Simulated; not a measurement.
# Fe4Sb4S4, r2SCAN: a self-consistent calculation at fixed positions

Program: an electronic-structure code (development build), plane waves with its own PAW datasets. The cell is strained, with displaced atoms. It was generated, and needn't be a real material.

## Input

Lengths are in Å, energies in eV and positions fractional. Keys for the starting density, mixing and convergence are left out.

```yaml
crystal:
  lattice:
    - [5.925741, 0.140205, 0.068369]
    - [0.138109, 5.868054, 0.139333]
    - [2.295614, 0.183844, 5.408683]
  atoms:
    - { symbol: Fe, position: [0.696485, 0.017099, 0.299715] }
    - { symbol: Fe, position: [0.288826, 0.515975, 0.201485] }
    - { symbol: Fe, position: [0.302878, 0.985253, 0.704578] }
    - { symbol: Fe, position: [0.698957, 0.487572, 0.802208] }
    - { symbol: Sb, position: [0.147667, 0.13979, 0.127919] }
    - { symbol: Sb, position: [0.853243, 0.618638, 0.369335] }
    - { symbol: Sb, position: [0.849767, 0.871655, 0.86644] }
    - { symbol: Sb, position: [0.142252, 0.378441, 0.626235] }
    - { symbol: S, position: [0.632099, 0.159573, 0.661222] }
    - { symbol: S, position: [0.354531, 0.645931, 0.829167] }
    - { symbol: S, position: [0.35524, 0.853935, 0.333231] }
    - { symbol: S, position: [0.643383, 0.351891, 0.168883] }
kpoints:
  mp_grid: { grid: [4, 3, 4], shift: [0.0, 0.5, 0.0] }
magnetization:
  spin_polarized: false
scf:
  occupations: { method: cold, width: 0.1568 }
  lower_state_search: "off"
hamiltonian:
  pseudopotentials: { kind: paw }
  xc: r2scan
basis:
  ecutwfc: 500
```

## Result

- Free energy: -47565.2921 eV per cell, -3963.7743 eV per atom (its zero depends on the PAW datasets)
- Energy extrapolated to zero smearing: -47565.2921 eV per cell
- Valence electrons: 148
- k-points at the start of the run: 26
- Spin: not polarised

Electrons near each atom are the smooth valence density's integral over a sphere (radii in Å: Fe 1.40, Sb 1.40, S 1.32). The spheres may overlap, only waves up to 11 Å⁻¹ are summed, and the values aren't ionic charges.

| Atom | Electrons |
|---|---|
| Fe 1 | 16.61 |
| Fe 2 | 16.70 |
| Fe 3 | 16.63 |
| Fe 4 | 16.71 |
| Sb 5 | 13.28 |
| Sb 6 | 13.36 |
| Sb 7 | 13.24 |
| Sb 8 | 13.35 |
| S 9 | 5.65 |
| S 10 | 5.76 |
| S 11 | 5.59 |
| S 12 | 5.75 |

Long-wave Fourier components of the smooth valence density, as its integral over the cell times exp(-iG·r), in electrons:

| h k l | d, Å | Re | Im |
|---|---|---|---|
| 0 1 0 | 5.858 | -1.93 | -0.93 |
| 1 0 0 | 5.427 | 0.96 | -0.27 |
| 0 0 1 | 5.377 | -0.06 | 0.01 |
| 1 0 1 | 4.931 | -0.39 | -1.22 |
| 0 1 1 | 4.058 | -0.85 | 0.72 |
| 1 1 0 | 4.031 | -13.1 | 0.02 |
| 1 -1 0 | 3.933 | 8.16 | 0.51 |
| 1 1 1 | 3.901 | 42.8 | 0.52 |
| 0 1 -1 | 3.871 | 1.82 | -0.75 |
| 1 -1 1 | 3.656 | 44.2 | 1.67 |
| 1 0 -1 | 3.228 | 0.43 | 0.64 |
| 2 0 1 | 2.942 | -3.44 | 0.90 |
| 0 2 0 | 2.929 | 40.8 | -0.55 |
| 1 0 2 | 2.918 | -32.6 | -0.75 |

This state isn't known to be the ground state.
